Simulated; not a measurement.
# S5In2Zn2, PBE: a self-consistent calculation at fixed positions

Program: an electronic-structure code (development build), plane waves with its own PAW datasets. The cell matches entry 1539815 of the Crystallography Open Database, at 1.008 times its volume per atom.

## Input

Lengths are in Å, energies in eV and positions fractional. Keys for the starting density, mixing and convergence are left out.

```yaml
crystal:
  lattice:
    - [3.860245, 0.0, 0.0]
    - [-1.930123, 3.343073, 0.0]
    - [-1.930123, 1.114358, 15.464373]
  atoms:
    - { symbol: S, position: [0.607, 0.393, 0.821] }
    - { symbol: S, position: [0.469, 0.531, 0.407] }
    - { symbol: S, position: [0.744, 0.256, 0.232] }
    - { symbol: S, position: [0.005, 0.995, 0.015] }
    - { symbol: S, position: [0.868, 0.132, 0.604] }
    - { symbol: In, position: [0.106, 0.894, 0.318] }
    - { symbol: In, position: [0.921, 0.079, 0.763] }
    - { symbol: Zn, position: [0.691, 0.309, 0.073] }
    - { symbol: Zn, position: [0.521, 0.479, 0.563] }
kpoints:
  mp_grid: { grid: [5, 5, 2], shift: [0.0, 0.0, 0.5] }
magnetization:
  spin_polarized: false
scf:
  occupations: { method: fermi_dirac }
  lower_state_search: "off"
hamiltonian:
  pseudopotentials: { kind: paw }
  xc: pbe
basis:
  ecutwfc: 420
```

## Result

- Free energy: -22349.0269 eV per cell, -2483.2252 eV per atom (its zero depends on the PAW datasets)
- Energy extrapolated to zero smearing: -22349.0150 eV per cell
- Valence electrons: 80
- k-points at the start of the run: 15
- Spin: not polarised

Electrons near each atom are the smooth valence density's integral over a sphere (radii in Å: S 1.32, In 1.40, Zn 1.40). The spheres may overlap, only waves up to 11 Å⁻¹ are summed, and the values aren't ionic charges.

| Atom | Electrons |
|---|---|
| S 1 | 5.44 |
| S 2 | 5.37 |
| S 3 | 5.37 |
| S 4 | 5.29 |
| S 5 | 5.48 |
| In 6 | 11.45 |
| In 7 | 11.69 |
| Zn 8 | 11.24 |
| Zn 9 | 11.45 |

Long-wave Fourier components of the smooth valence density, as its integral over the cell times exp(-iG·r), in electrons:

| h k l | d, Å | Re | Im |
|---|---|---|---|
| 0 0 1 | 15.464 | -4.95 | -0.43 |
| 0 0 2 | 7.732 | -4.20 | -4.37 |
| 0 0 3 | 5.155 | 6.74 | -6.03 |
| 0 0 4 | 3.866 | 5.06 | -32.7 |
| 1 0 0 | 3.334 | 1.26 | 14.9 |
| 1 -1 -1 | 3.334 | 1.26 | -14.9 |
| 0 1 0 | 3.334 | 1.26 | -14.9 |
| 0 1 1 | 3.309 | 11.7 | -8.53 |
| 1 0 -1 | 3.309 | 11.7 | 8.53 |
| 1 -1 0 | 3.309 | 11.7 | -8.53 |
| 1 -1 -2 | 3.212 | 0.40 | -8.18 |
| 0 1 -1 | 3.212 | 0.40 | -8.18 |
| 1 0 1 | 3.212 | 0.40 | 8.18 |
| 0 1 2 | 3.145 | -27.0 | 6.17 |

This state isn't known to be the ground state.
